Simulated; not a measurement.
# Sc2P2O8, r2SCAN: a self-consistent calculation at fixed positions

Program: an electronic-structure code (development build), plane waves with its own PAW datasets. The cell is strained, with displaced atoms. It was generated, and needn't be a real material.

## Input

Lengths are in Å, energies in eV and positions fractional. Keys for the starting density, mixing and convergence are left out.

```yaml
crystal:
  lattice:
    - [-3.215048, 3.206679, 2.794616]
    - [3.216587, -3.196367, 2.784656]
    - [3.260527, 3.241845, -2.782909]
  atoms:
    - { symbol: Sc, position: [0.879752, 0.125565, 0.751188] }
    - { symbol: Sc, position: [0.113777, 0.861088, 0.251044] }
    - { symbol: P, position: [0.606696, 0.356697, 0.232601] }
    - { symbol: P, position: [0.375338, 0.623024, 0.751477] }
    - { symbol: O, position: [0.638194, 0.214807, 0.427482] }
    - { symbol: O, position: [0.211218, 0.283754, 0.565924] }
    - { symbol: O, position: [0.271001, 0.208522, 0.061765] }
    - { symbol: O, position: [0.210358, 0.641755, 0.93424] }
    - { symbol: O, position: [0.367747, 0.793785, 0.562934] }
    - { symbol: O, position: [0.80851, 0.380006, 0.084631] }
    - { symbol: O, position: [0.73989, 0.796019, 0.923283] }
    - { symbol: O, position: [0.796319, 0.721183, 0.426246] }
kpoints:
  mp_grid: { grid: [4, 4, 4], shift: [0.0, 0.5, 0.5] }
magnetization:
  spin_polarized: false
scf:
  occupations: { method: fermi_dirac }
  lower_state_search: "off"
hamiltonian:
  pseudopotentials: { kind: paw }
  xc: r2scan
basis:
  ecutwfc: 500
```

## Result

- Free energy: -10364.1718 eV per cell, -863.6810 eV per atom (its zero depends on the PAW datasets)
- Energy extrapolated to zero smearing: -10364.1718 eV per cell
- Valence electrons: 80
- k-points at the start of the run: 32
- Spin: not polarised

Electrons near each atom are the smooth valence density's integral over a sphere (radii in Å: Sc 1.40, P 1.39, O 0.95). The spheres may overlap, only waves up to 11 Å⁻¹ are summed, and the values aren't ionic charges.

| Atom | Electrons |
|---|---|
| Sc 1 | 9.98 |
| Sc 2 | 10.11 |
| P 3 | 10.97 |
| P 4 | 10.39 |
| O 5 | 6.08 |
| O 6 | 6.07 |
| O 7 | 6.10 |
| O 8 | 6.03 |
| O 9 | 6.02 |
| O 10 | 6.08 |
| O 11 | 6.00 |
| O 12 | 6.00 |

Long-wave Fourier components of the smooth valence density, as the integral over the cell of the density times exp(-iG·r), in electrons:

| h k l | d, Å | Re | Im |
|---|---|---|---|
| 0 0 1 | 4.602 | 0.05 | -0.66 |
| 1 -1 0 | 4.538 | 0.46 | -0.47 |
| 0 1 0 | 4.228 | 3.27 | 0.67 |
| 1 0 0 | 4.227 | 5.71 | -0.02 |
| 1 0 -1 | 4.226 | 4.78 | 0.15 |
| 0 1 -1 | 4.212 | -4.56 | -0.93 |
| 1 -1 -1 | 3.238 | 24.0 | -1.44 |
| 1 -1 1 | 3.224 | -23.1 | 0.97 |
| 1 1 -1 | 2.790 | -0.92 | 0.18 |
| 0 1 1 | 2.583 | -2.67 | 1.03 |
| 1 0 1 | 2.579 | 4.38 | -0.59 |
| 1 0 -2 | 2.578 | 2.56 | -1.99 |
| 0 1 -2 | 2.571 | 3.64 | -1.14 |
| 2 -1 -1 | 2.559 | -2.12 | 0.75 |

This state isn't known to be the ground state.
